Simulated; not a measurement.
# NiO2H2, a composed functional: a self-consistent calculation at fixed positions

Program: an electronic-structure code (development build), plane waves with its own PAW datasets. The cell is strained, with displaced atoms. It was generated, and needn't be a real material.

## Input

Lengths are in Å, energies in eV and positions fractional. Keys for the starting density, mixing and convergence are left out.

```yaml
crystal:
  lattice:
    - [3.127315, -0.025784, -0.026274]
    - [-1.585987, 2.634663, -0.044632]
    - [-0.038704, -0.098263, 5.008495]
  atoms:
    - { symbol: Ni, position: [0.994492, 0.989956, 0.996038], spin: 2.0 }
    - { symbol: O, position: [0.328831, 0.669516, 0.221295], spin: 0.0 }
    - { symbol: O, position: [0.68628, 0.34505, 0.77927], spin: 0.0 }
    - { symbol: H, position: [0.315063, 0.661854, 0.467014], spin: 0.0 }
    - { symbol: H, position: [0.665404, 0.338633, 0.551109], spin: 0.0 }
kpoints:
  mp_grid: { grid: [7, 7, 4], shift: [0, 0, 0] }
magnetization:
  spin_polarized: true
scf:
  occupations: { method: fermi_dirac }
hamiltonian:
  pseudopotentials: { kind: paw }
  xc:
    exchange: pbe
    correlation: pbe
    exx: { coeff: 0.232, omega: 0.11 }
basis:
  ecutwfc: 420
```

## Result

- Free energy: -7003.2459 eV per cell, -1400.6492 eV per atom (its zero depends on the PAW datasets)
- Energy extrapolated to zero smearing: -7003.2459 eV per cell
- Valence electrons: 32
- k-points at the start of the run: 99
- Spin: collinear
- Total spin moment of the cell: about 2.0 μB

Electrons near each atom are the smooth valence density's integral over a sphere (radii in Å: Ni 1.38, O 0.95, H 0.66). The spheres may overlap, only waves up to 11 Å⁻¹ are summed, and the values aren't ionic charges. The spin moments are the program's own, from other spheres that don't overlap.

| Atom | Electrons | Spin moment, μB |
|---|---|---|
| Ni 1 | 17.52 | 1.70 |
| O 2 | 5.69 | 0.08 |
| O 3 | 5.76 | 0.07 |
| H 4 | 0.60 | 0.00 |
| H 5 | 0.71 | 0.00 |

Long-wave Fourier components of the smooth valence density, as its integral over the cell times exp(-iG·r), in electrons:

| h k l | d, Å | Re | Im |
|---|---|---|---|
| 0 0 1 | 5.005 | 16.5 | 0.46 |
| 1 -1 0 | 2.706 | 7.84 | -0.40 |
| 1 0 0 | 2.665 | 8.75 | 0.60 |
| 0 1 0 | 2.620 | 7.87 | 0.97 |
| 0 0 2 | 2.502 | 5.46 | 0.57 |
| 1 0 -1 | 2.388 | 18.4 | -0.10 |
| 1 -1 1 | 2.387 | 17.9 | -0.07 |
| 1 -1 -1 | 2.373 | 5.22 | -0.61 |
| 0 1 -1 | 2.362 | 5.18 | 0.78 |
| 1 0 1 | 2.318 | 4.86 | 1.03 |
| 0 1 1 | 2.282 | 17.3 | 0.73 |
| 1 0 -2 | 1.857 | 13.3 | -0.42 |
| 0 1 -2 | 1.849 | 10.9 | 0.10 |
| 1 -1 2 | 1.844 | 13.6 | 0.23 |

This state isn't known to be the ground state.
